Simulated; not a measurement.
# Rb2H2Cl2, r2SCAN: a self-consistent calculation at fixed positions

Program: an electronic-structure code (development build), plane waves with its own PAW datasets. The cell is a known structure type with other elements put in, at an estimated volume. It was generated, and needn't be a real material.

## Input

Lengths are in Å, energies in eV and positions fractional. Keys for the starting density, mixing and convergence are left out.

```yaml
crystal:
  lattice:
    - [4.311174, 0.0, 0.0]
    - [0.0, 4.311174, 0.0]
    - [0.0, 0.0, 7.319533]
  atoms:
    - { symbol: Rb, position: [0.0, 0.5, 0.199] }
    - { symbol: Rb, position: [0.5, 0.0, 0.801] }
    - { symbol: H, position: [0.0, 0.0, 0.0] }
    - { symbol: H, position: [0.5, 0.5, 0.0] }
    - { symbol: Cl, position: [0.0, 0.5, 0.66] }
    - { symbol: Cl, position: [0.5, 0.0, 0.34] }
kpoints:
  mp_grid: { grid: [4, 4, 3], shift: [0.0, 0.0, 0.0] }
magnetization:
  spin_polarized: false
scf:
  occupations: { method: fermi_dirac }
  lower_state_search: "off"
hamiltonian:
  pseudopotentials: { kind: paw }
  xc: r2scan
basis:
  ecutwfc: 500
```

## Result

- Free energy: -8756.7500 eV per cell, -1459.4583 eV per atom (its zero depends on the PAW datasets)
- Energy extrapolated to zero smearing: -8756.6282 eV per cell
- Valence electrons: 34
- k-points at the start of the run: 12
- Spin: not polarised

Electrons near each atom are the smooth valence density's integral over a sphere (radii in Å: Rb 1.40, H 0.66, Cl 1.28). The spheres may overlap, only waves up to 11 Å⁻¹ are summed, and the values aren't ionic charges.

| Atom | Electrons |
|---|---|
| Rb 1 | 7.50 |
| Rb 2 | 7.50 |
| H 3 | 0.52 |
| H 4 | 0.52 |
| Cl 5 | 6.13 |
| Cl 6 | 6.13 |

Long-wave Fourier components of the smooth valence density, as its integral over the cell times exp(-iG·r), in electrons:

| h k l | d, Å | Re | Im |
|---|---|---|---|
| 0 0 1 | 7.319 | -0.13 | 0.00 |
| 0 1 1 | 3.715 | 0.00 | 2.31 |
| 0 1 -1 | 3.715 | 0.00 | -2.31 |
| 1 0 1 | 3.715 | 0.00 | -2.31 |
| 1 0 -1 | 3.715 | 0.00 | 2.31 |
| 0 0 2 | 3.660 | -10.7 | 0.00 |
| 1 1 0 | 3.049 | -14.3 | 0.00 |
| 1 -1 0 | 3.049 | -14.3 | 0.00 |
| 1 1 1 | 2.814 | 2.15 | 0.00 |
| 1 1 -1 | 2.814 | 2.15 | 0.00 |
| 1 -1 1 | 2.814 | 2.15 | 0.00 |
| 1 -1 -1 | 2.814 | 2.15 | 0.00 |
| 0 1 2 | 2.790 | 0.00 | 10.2 |
| 0 1 -2 | 2.790 | 0.00 | -10.2 |

This state isn't known to be the ground state.
